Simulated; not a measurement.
# Pd4Pb4Br4, r2SCAN: a self-consistent calculation at fixed positions

Program: an electronic-structure code (development build), plane waves with its own PAW datasets. The cell is a known structure type with other elements put in, at an estimated volume. It was generated, and needn't be a real material.

## Input

Lengths are in Å, energies in eV and positions fractional. Keys for the starting density, mixing and convergence are left out.

```yaml
crystal:
  lattice:
    - [6.54481612, 0.0, 0.0]
    - [0.0, 6.54481612, 0.0]
    - [0.0, 0.0, 6.54481612]
  atoms:
    - { symbol: Pd, position: [0.9997, 0.9997, 0.9997] }
    - { symbol: Pd, position: [0.5003, 0.0003, 0.4997] }
    - { symbol: Pd, position: [0.4997, 0.5003, 0.0003] }
    - { symbol: Pd, position: [0.0003, 0.4997, 0.5003] }
    - { symbol: Pb, position: [0.6129, 0.6129, 0.6129] }
    - { symbol: Pb, position: [0.8871, 0.3871, 0.1129] }
    - { symbol: Pb, position: [0.1129, 0.8871, 0.3871] }
    - { symbol: Pb, position: [0.3871, 0.1129, 0.8871] }
    - { symbol: Br, position: [0.3919, 0.3919, 0.3919] }
    - { symbol: Br, position: [0.1081, 0.6081, 0.8919] }
    - { symbol: Br, position: [0.8919, 0.1081, 0.6081] }
    - { symbol: Br, position: [0.6081, 0.8919, 0.1081] }
kpoints:
  mp_grid: { grid: [3, 3, 3], shift: [0.5, 0.5, 0.5] }
magnetization:
  spin_polarized: false
scf:
  occupations: { method: fermi_dirac }
  lower_state_search: "off"
hamiltonian:
  pseudopotentials: { kind: paw }
  xc: r2scan
basis:
  ecutwfc: 500
```

## Result

- Free energy: -86801.1431 eV per cell, -7233.4286 eV per atom (its zero depends on the PAW datasets)
- Energy extrapolated to zero smearing: -86801.1138 eV per cell
- Valence electrons: 156
- k-points at the start of the run: 4
- Spin: not polarised

Electrons near each atom are the smooth valence density's integral over a sphere (radii in Å: Pd 1.40, Pb 1.40, Br 1.40). The spheres may overlap, only waves up to 11 Å⁻¹ are summed, and the values aren't ionic charges.

| Atom | Electrons |
|---|---|
| Pd 1 | 17.31 |
| Pd 2 | 17.31 |
| Pd 3 | 17.31 |
| Pd 4 | 17.31 |
| Pb 5 | 12.12 |
| Pb 6 | 12.12 |
| Pb 7 | 12.12 |
| Pb 8 | 12.12 |
| Br 9 | 6.24 |
| Br 10 | 6.24 |
| Br 11 | 6.24 |
| Br 12 | 6.24 |

Long-wave Fourier components of the smooth valence density, as its integral over the cell times exp(-iG·r), in electrons:

| h k l | d, Å | Re | Im |
|---|---|---|---|
| 0 1 1 | 4.628 | 0.00 | -11.3 |
| 0 1 -1 | 4.628 | 0.00 | -11.3 |
| 1 0 1 | 4.628 | 0.00 | -11.3 |
| 1 0 -1 | 4.628 | 0.00 | 11.3 |
| 1 1 0 | 4.628 | 0.00 | -11.3 |
| 1 -1 0 | 4.628 | 0.00 | -11.3 |
| 1 1 1 | 3.779 | 31.1 | -6.18 |
| 1 1 -1 | 3.779 | 31.1 | 6.18 |
| 1 -1 1 | 3.779 | 31.1 | 6.18 |
| 1 -1 -1 | 3.779 | 31.1 | -6.18 |
| 0 0 2 | 3.272 | 57.6 | 0.00 |
| 0 2 0 | 3.272 | 57.6 | 0.00 |
| 2 0 0 | 3.272 | 57.6 | 0.00 |
| 0 1 2 | 2.927 | 0.00 | 13.4 |

This state isn't known to be the ground state.
